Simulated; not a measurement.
# O3Pd2Sr, a composed functional: a self-consistent calculation at fixed positions

Program: an electronic-structure code (development build), plane waves with its own PAW datasets. The cell is a known structure type with other elements put in, at an estimated volume. It was generated, and needn't be a real material.

## Input

Lengths are in Å, energies in eV and positions fractional. Keys for the starting density, mixing and convergence are left out.

```yaml
crystal:
  lattice:
    - [3.9956, 0.0, 0.0]
    - [1.9978, -5.876011, 0.0]
    - [0.0, 0.0, -3.549725]
  atoms:
    - { symbol: O, position: [0.5, 0.0, 0.0], spin: 0.0 }
    - { symbol: Pd, position: [0.3342, 0.3316, 0.0], spin: 1.0 }
    - { symbol: Pd, position: [0.6658, 0.6684, 0.0], spin: 1.0 }
    - { symbol: O, position: [0.1699, 0.6602, 0.0], spin: 0.0 }
    - { symbol: O, position: [0.8301, 0.3398, 0.0], spin: 0.0 }
    - { symbol: Sr, position: [0.0, 0.0, 0.5], spin: 0.0 }
kpoints:
  mp_grid: { grid: [3, 2, 3], shift: [0, 0, 0] }
magnetization:
  spin_polarized: true
scf:
  occupations: { method: gaussian, width: 0.0211 }
hamiltonian:
  pseudopotentials: { kind: paw }
  xc:
    exchange: pbe
    correlation: pbe
    exx: { coeff: 0.301, omega: 0.2 }
basis:
  ecutwfc: 420
```

## Result

The hybrid ran on the mesh above. Its free energy and density were then corrected to a 5×3×5 mesh, by adding the change that a PBE run showed between the two meshes.

- Free energy: -19200.0313 eV per cell, -3200.0052 eV per atom (its zero depends on the PAW datasets)
- Valence electrons: 64
- k-points at the start of the run: 8
- Spin: collinear, with every site's spin moment under 0.01 μB

Electrons near each atom are the smooth valence density's integral over a sphere (radii in Å: O 0.95, Pd 1.40, Sr 1.40). The spheres may overlap, only waves up to 11 Å⁻¹ are summed, and the values aren't ionic charges.

| Atom | Electrons |
|---|---|
| O 1 | 5.80 |
| Pd 2 | 17.87 |
| Pd 3 | 17.87 |
| O 4 | 5.80 |
| O 5 | 5.80 |
| Sr 6 | 8.05 |

Long-wave Fourier components of the smooth valence density, as its integral over the cell times exp(-iG·r), in electrons:

| h k l | d, Å | Re | Im |
|---|---|---|---|
| 0 1 0 | 5.876 | -8.10 | 0.00 |
| 1 0 0 | 3.783 | -7.94 | 0.00 |
| 1 1 0 | 3.783 | -7.94 | 0.00 |
| 0 0 1 | 3.550 | 34.9 | 0.00 |
| 0 1 1 | 3.038 | -16.3 | 0.00 |
| 0 1 -1 | 3.038 | -16.3 | 0.00 |
| 0 2 0 | 2.938 | -6.67 | 0.00 |
| 1 2 0 | 2.797 | 13.3 | 0.00 |
| 1 -1 0 | 2.797 | 13.3 | 0.00 |
| 1 0 1 | 2.589 | -14.2 | 0.00 |
| 1 0 -1 | 2.589 | -14.2 | 0.00 |
| 1 1 1 | 2.589 | -14.2 | 0.00 |
| 1 1 -1 | 2.589 | -14.2 | 0.00 |
| 0 2 1 | 2.263 | -11.6 | 0.00 |

This state isn't known to be the ground state.
